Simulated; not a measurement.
# Ca2In4As4, a composed functional: a self-consistent calculation at fixed positions

Program: an electronic-structure code (development build), plane waves with its own PAW datasets. The cell is a known structure type with other elements put in, then strained and with its atoms displaced. It was generated, and needn't be a real material.

## Input

Lengths are in Å, energies in eV and positions fractional. Keys for the starting density, mixing and convergence are left out.

```yaml
crystal:
  lattice:
    - [2.127808, 3.648177, -0.015742]
    - [-1.962114, 3.552513, 0.011958]
    - [-0.119892, -0.009455, 18.141337]
  atoms:
    - { symbol: Ca, position: [0.989132, 0.005737, 0.496135] }
    - { symbol: Ca, position: [0.001155, 0.000442, 0.000475] }
    - { symbol: In, position: [0.691164, 0.665607, 0.32522] }
    - { symbol: In, position: [0.320143, 0.332664, 0.828591] }
    - { symbol: In, position: [0.698546, 0.675464, 0.17278] }
    - { symbol: In, position: [0.319529, 0.341534, 0.671288] }
    - { symbol: As, position: [0.343417, 0.358967, 0.396574] }
    - { symbol: As, position: [0.679772, 0.655032, 0.890512] }
    - { symbol: As, position: [0.350472, 0.329894, 0.105459] }
    - { symbol: As, position: [0.671131, 0.679975, 0.608692] }
kpoints:
  mp_grid: { grid: [5, 5, 1], shift: [0.5, 0.0, 0.5] }
magnetization:
  spin_polarized: false
scf:
  occupations: { method: fermi_dirac }
  lower_state_search: "off"
hamiltonian:
  pseudopotentials: { kind: paw }
  xc: { exchange: { rpw86: 0.32, pbe: 0.68 }, correlation: pbesol }
basis:
  ecutwfc: 420
```

## Result

- Free energy: -45639.5304 eV per cell, -4563.9530 eV per atom (its zero depends on the PAW datasets)
- Energy extrapolated to zero smearing: -45639.5298 eV per cell
- Valence electrons: 132
- k-points at the start of the run: 13
- Spin: not polarised

Electrons near each atom are the smooth valence density's integral over a sphere (radii in Å: Ca 1.40, In 1.40, As 1.40). The spheres may overlap, only waves up to 11 Å⁻¹ are summed, and the values aren't ionic charges.

| Atom | Electrons |
|---|---|
| Ca 1 | 8.43 |
| Ca 2 | 8.42 |
| In 3 | 11.49 |
| In 4 | 11.54 |
| In 5 | 11.53 |
| In 6 | 11.54 |
| As 7 | 14.19 |
| As 8 | 14.22 |
| As 9 | 14.20 |
| As 10 | 14.21 |

Long-wave Fourier components of the smooth valence density, as its integral over the cell times exp(-iG·r), in electrons:

| h k l | d, Å | Re | Im |
|---|---|---|---|
| 0 0 1 | 18.140 | -0.03 | 0.24 |
| 0 0 2 | 9.070 | 4.03 | 0.14 |
| 0 0 3 | 6.047 | -0.68 | -0.69 |
| 0 0 4 | 4.535 | -44.3 | 0.78 |
| 0 0 5 | 3.628 | -0.14 | -4.94 |
| 1 0 0 | 3.626 | -23.9 | 2.66 |
| 1 1 0 | 3.597 | -29.0 | 3.87 |
| 1 0 -1 | 3.564 | -3.97 | 0.17 |
| 1 0 1 | 3.548 | 4.56 | 0.16 |
| 1 1 -1 | 3.529 | -1.38 | 0.13 |
| 1 1 1 | 3.528 | -0.44 | -2.50 |
| 0 1 0 | 3.485 | -27.9 | 1.07 |
| 0 1 1 | 3.429 | 3.20 | -1.39 |
| 0 1 -1 | 3.415 | -2.04 | -1.09 |

This state isn't known to be the ground state.
